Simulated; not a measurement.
# Rb2F8Au2, r2SCAN: a self-consistent calculation at fixed positions

Program: an electronic-structure code (development build), plane waves with its own PAW datasets. The cell is strained, with displaced atoms. It was generated, and needn't be a real material.

## Input

Lengths are in Å, energies in eV and positions fractional. Keys for the starting density, mixing and convergence are left out.

```yaml
crystal:
  lattice:
    - [-0.176066, 5.91204, 0.00466]
    - [6.060833, -0.176066, 0.118697]
    - [2.828584, 2.86352, -5.705567]
  atoms:
    - { symbol: Rb, position: [0.250938, 0.263124, 0.486673] }
    - { symbol: Rb, position: [0.742151, 0.742078, 0.519146] }
    - { symbol: F, position: [0.768905, 0.286566, 0.749813] }
    - { symbol: F, position: [0.275554, 0.484816, 0.761486] }
    - { symbol: F, position: [0.383082, 0.901543, 0.811552] }
    - { symbol: F, position: [0.972883, 0.777145, 0.797317] }
    - { symbol: F, position: [0.705986, 0.550755, 0.24197] }
    - { symbol: F, position: [0.203802, 0.746079, 0.236367] }
    - { symbol: F, position: [0.068977, 0.22669, 0.204049] }
    - { symbol: F, position: [0.543335, 0.020337, 0.238202] }
    - { symbol: Au, position: [0.478982, 0.99955, 0.040134] }
    - { symbol: Au, position: [0.023719, 0.506678, 0.972417] }
kpoints:
  mp_grid: { grid: [4, 4, 3], shift: [0.5, 0.0, 0.5] }
magnetization:
  spin_polarized: false
scf:
  occupations: { method: fermi_dirac }
  lower_state_search: "off"
hamiltonian:
  pseudopotentials: { kind: paw }
  xc: r2scan
basis:
  ecutwfc: 500
```

## Result

- Free energy: -39356.1070 eV per cell, -3279.6756 eV per atom (its zero depends on the PAW datasets)
- Energy extrapolated to zero smearing: -39356.1070 eV per cell
- Valence electrons: 112
- k-points at the start of the run: 24
- Spin: not polarised

Electrons near each atom are the smooth valence density's integral over a sphere (radii in Å: Rb 1.40, F 0.96, Au 1.40). The spheres may overlap, only waves up to 11 Å⁻¹ are summed, and the values aren't ionic charges.

| Atom | Electrons |
|---|---|
| Rb 1 | 7.50 |
| Rb 2 | 7.51 |
| F 3 | 6.68 |
| F 4 | 6.96 |
| F 5 | 6.69 |
| F 6 | 6.85 |
| F 7 | 6.68 |
| F 8 | 6.81 |
| F 9 | 6.73 |
| F 10 | 7.07 |
| Au 11 | 19.10 |
| Au 12 | 18.97 |

Long-wave Fourier components of the smooth valence density, as its integral over the cell times exp(-iG·r), in electrons:

| h k l | d, Å | Re | Im |
|---|---|---|---|
| 0 0 1 | 5.764 | 25.9 | -1.43 |
| 0 1 0 | 5.446 | -1.40 | 5.24 |
| 0 1 1 | 5.272 | 0.32 | -6.67 |
| 1 0 0 | 5.262 | 0.65 | -8.47 |
| 1 0 1 | 5.248 | 2.51 | 1.36 |
| 1 -1 0 | 4.355 | -31.0 | -1.89 |
| 1 1 1 | 4.106 | -29.5 | 6.74 |
| 1 -1 1 | 3.519 | -37.0 | -2.86 |
| 1 -1 -1 | 3.432 | -35.2 | 0.88 |
| 1 1 0 | 3.391 | -31.7 | -2.94 |
| 0 1 -1 | 3.303 | 4.50 | 10.1 |
| 1 1 2 | 3.300 | -39.6 | 4.87 |
| 1 0 -1 | 3.225 | 0.73 | -12.3 |
| 1 0 2 | 3.216 | 3.28 | 6.89 |

This state isn't known to be the ground state.
